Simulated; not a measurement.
# TbGe2Co2, PBE: a self-consistent calculation at fixed positions

Program: an electronic-structure code (development build), plane waves with its own PAW datasets. The cell matches entry 1006162 of the Crystallography Open Database, at 0.998 times its volume per atom.

## Input

Lengths are in Å, energies in eV and positions fractional. Keys for the starting density, mixing and convergence are left out.

```yaml
crystal:
  lattice:
    - [-1.98807972, 1.98807972, 5.04889308]
    - [1.98807972, -1.98807972, 5.04889308]
    - [1.98807972, 1.98807972, -5.04889308]
  atoms:
    - { symbol: Tb, position: [0.0, 0.0, 0.0] }
    - { symbol: Ge, position: [0.3725, 0.3725, 0.0] }
    - { symbol: Ge, position: [0.6275, 0.6275, 0.0] }
    - { symbol: Co, position: [0.75, 0.25, 0.5] }
    - { symbol: Co, position: [0.25, 0.75, 0.5] }
kpoints:
  mp_grid: { grid: [5, 5, 6], shift: [0.0, 0.0, 0.5] }
magnetization:
  spin_polarized: true
scf:
  occupations: { method: methfessel_paxton, width: 0.033 }
hamiltonian:
  pseudopotentials: { kind: paw }
  xc: pbe
basis:
  ecutwfc: 420
```

## Result

- Free energy: -28788.9305 eV per cell, -5757.7861 eV per atom (its zero depends on the PAW datasets)
- Energy extrapolated to zero smearing: -28788.9305 eV per cell
- Valence electrons: 81
- k-points at the start of the run: 75 (the crystal's symmetry wasn't imposed)
- Spin: collinear
- Total spin moment of the cell: about 6.1 μB

Electrons near each atom are the smooth valence density's integral over a sphere (radii in Å: Tb 1.40, Ge 1.40, Co 1.39). The spheres may overlap, only waves up to 11 Å⁻¹ are summed, and the values aren't ionic charges. The spin moments are the program's own, from other spheres that don't overlap.

| Atom | Electrons | Spin moment, μB |
|---|---|---|
| Tb 1 | 16.77 | 5.87 |
| Ge 2 | 13.41 | -0.01 |
| Ge 3 | 13.41 | -0.01 |
| Co 4 | 16.92 | 0.11 |
| Co 5 | 16.92 | 0.11 |

Long-wave Fourier components of the smooth valence density, as its integral over the cell times exp(-iG·r), in electrons:

| h k l | d, Å | Re | Im |
|---|---|---|---|
| 1 1 -1 | 5.049 | -15.7 | 0.00 |
| 0 1 0 | 3.700 | -1.70 | 0.00 |
| 0 1 -1 | 3.700 | -1.69 | 0.00 |
| 1 0 0 | 3.700 | -1.69 | 0.00 |
| 1 0 -1 | 3.700 | -1.70 | 0.00 |
| 0 0 1 | 2.812 | 5.11 | 0.00 |
| 1 -1 0 | 2.812 | 5.11 | 0.00 |
| 1 2 -2 | 2.569 | 23.1 | 0.00 |
| 1 2 -1 | 2.569 | 23.1 | 0.00 |
| 2 1 -2 | 2.569 | 23.1 | 0.00 |
| 2 1 -1 | 2.569 | 23.1 | 0.00 |
| 2 2 -2 | 2.524 | 15.2 | 0.00 |
| 0 2 -1 | 2.456 | 31.5 | 0.00 |
| 1 1 0 | 2.456 | 31.5 | 0.00 |

This state isn't known to be the ground state. An open f shell has many self-consistent states, and a run often ends in a higher one.
